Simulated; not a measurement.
# K2Cu2Sc2C6, r2SCAN: a self-consistent calculation at fixed positions

Program: an electronic-structure code (development build), plane waves with its own PAW datasets. The cell is a known structure type with other elements put in, then strained and with its atoms displaced. It was generated, and needn't be a real material.

## Input

Lengths are in Å, energies in eV and positions fractional. Keys for the starting density, mixing and convergence are left out.

```yaml
crystal:
  lattice:
    - [3.408705, 0.021625, 0.030794]
    - [1.666518, -6.171858, -0.074922]
    - [-0.079551, -0.133361, -9.091874]
  atoms:
    - { symbol: K, position: [0.735426, 0.515878, 0.750108] }
    - { symbol: K, position: [0.259412, 0.485272, 0.252763] }
    - { symbol: Cu, position: [0.475358, 0.067974, 0.750355], spin: 1.0 }
    - { symbol: Cu, position: [0.531903, 0.931596, 0.254001], spin: -1.0 }
    - { symbol: Sc, position: [0.000304, 0.998782, 0.99939] }
    - { symbol: Sc, position: [0.0046, 0.997759, 0.499867] }
    - { symbol: C, position: [0.057852, 0.874588, 0.75006] }
    - { symbol: C, position: [0.945969, 0.125296, 0.251294] }
    - { symbol: C, position: [0.37903, 0.250297, 0.94208] }
    - { symbol: C, position: [0.622863, 0.745221, 0.441561] }
    - { symbol: C, position: [0.622697, 0.75237, 0.0595] }
    - { symbol: C, position: [0.375173, 0.250384, 0.555968] }
kpoints:
  mp_grid: { grid: [6, 3, 2], shift: [0.0, 0.5, 0.5] }
magnetization:
  spin_polarized: true
scf:
  occupations: { method: cold, width: 0.0189 }
hamiltonian:
  pseudopotentials: { kind: paw }
  xc: r2scan
basis:
  ecutwfc: 500
```

## Result

- Free energy: -22122.2054 eV per cell, -1843.5171 eV per atom (its zero depends on the PAW datasets)
- Energy extrapolated to zero smearing: -22122.2056 eV per cell
- Valence electrons: 102
- k-points at the start of the run: 18
- Spin: collinear
- Total spin moment of the cell: about 0.0 μB

Electrons near each atom are the smooth valence density's integral over a sphere (radii in Å: K 1.40, Cu 1.40, Sc 1.40, C 1.06). The spheres may overlap, only waves up to 11 Å⁻¹ are summed, and the values aren't ionic charges. The spin moments are the program's own, from other spheres that don't overlap.

| Atom | Electrons | Spin moment, μB |
|---|---|---|
| K 1 | 7.91 | 0.00 |
| K 2 | 7.91 | 0.00 |
| Cu 3 | 18.95 | 0.00 |
| Cu 4 | 18.97 | -0.01 |
| Sc 5 | 9.70 | 0.00 |
| Sc 6 | 9.69 | 0.00 |
| C 7 | 3.45 | -0.04 |
| C 8 | 3.44 | 0.04 |
| C 9 | 3.35 | -0.96 |
| C 10 | 3.37 | -0.90 |
| C 11 | 3.36 | 0.95 |
| C 12 | 3.35 | 0.94 |

Long-wave Fourier components of the smooth valence density, as its integral over the cell times exp(-iG·r), in electrons:

| h k l | d, Å | Re | Im |
|---|---|---|---|
| 0 0 1 | 9.088 | -0.61 | -0.05 |
| 0 1 0 | 6.180 | 40.6 | 0.31 |
| 0 1 1 | 5.181 | 12.7 | -0.14 |
| 0 1 -1 | 5.043 | -12.8 | -0.28 |
| 0 0 2 | 4.544 | -27.0 | 1.32 |
| 0 1 2 | 3.713 | -6.25 | 0.58 |
| 0 1 -2 | 3.611 | -6.08 | -0.60 |
| 1 0 0 | 3.296 | -19.3 | 0.39 |
| 1 1 0 | 3.275 | -18.2 | 0.48 |
| 1 0 -1 | 3.123 | 1.56 | 0.47 |
| 1 1 -1 | 3.090 | 1.60 | -0.11 |
| 0 2 0 | 3.090 | 32.6 | 0.21 |
| 1 0 1 | 3.074 | -0.92 | -0.03 |
| 1 1 1 | 3.072 | -1.01 | 0.61 |

This state isn't known to be the ground state.
